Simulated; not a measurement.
# ScS, BLYP: a self-consistent calculation at fixed positions

Program: an electronic-structure code (development build), plane waves with its own PAW datasets. The cell is a known structure type with other elements put in, at an estimated volume. It was generated, and needn't be a real material.

## Input

Lengths are in Å, energies in eV and positions fractional. Keys for the starting density, mixing and convergence are left out.

```yaml
crystal:
  lattice:
    - [0.0, 2.797013, 2.797013]
    - [2.797013, 0.0, 2.797013]
    - [2.797013, 2.797013, 0.0]
  atoms:
    - { symbol: Sc, position: [0.5, 0.5, 0.5] }
    - { symbol: S, position: [0.0, 0.0, 0.0] }
kpoints:
  mp_grid: { grid: [6, 6, 6], shift: [0.0, 0.0, 0.0] }
magnetization:
  spin_polarized: false
scf:
  occupations: { method: fermi_dirac }
  lower_state_search: "off"
hamiltonian:
  pseudopotentials: { kind: paw }
  xc: blyp
basis:
  ecutwfc: 420
```

## Result

- Free energy: -3051.9920 eV per cell, -1525.9960 eV per atom (its zero depends on the PAW datasets)
- Energy extrapolated to zero smearing: -3051.9687 eV per cell
- Valence electrons: 17
- k-points at the start of the run: 16
- Spin: not polarised

Electrons near each atom are the smooth valence density's integral over a sphere (radii in Å: Sc 1.40, S 1.32). The spheres may overlap, only waves up to 11 Å⁻¹ are summed, and the values aren't ionic charges.

| Atom | Electrons |
|---|---|
| Sc 1 | 9.40 |
| S 2 | 5.39 |

Long-wave Fourier components of the smooth valence density, as its integral over the cell times exp(-iG·r), in electrons:

| h k l | d, Å | Re | Im |
|---|---|---|---|
| 0 0 1 | 3.230 | -3.68 | 0.00 |
| 0 1 0 | 3.230 | -3.68 | 0.00 |
| 1 0 0 | 3.230 | -3.68 | 0.00 |
| 1 1 1 | 3.230 | -3.68 | 0.00 |
| 0 1 1 | 2.797 | 8.29 | 0.00 |
| 1 0 1 | 2.797 | 8.29 | 0.00 |
| 1 1 0 | 2.797 | 8.29 | 0.00 |
| 0 1 -1 | 1.978 | 4.81 | 0.00 |
| 1 0 -1 | 1.978 | 4.81 | 0.00 |
| 1 1 2 | 1.978 | 4.81 | 0.00 |
| 1 2 1 | 1.978 | 4.81 | 0.00 |
| 1 -1 0 | 1.978 | 4.81 | 0.00 |
| 2 1 1 | 1.978 | 4.81 | 0.00 |
| 1 1 -1 | 1.687 | -2.92 | 0.00 |

This state isn't known to be the ground state.
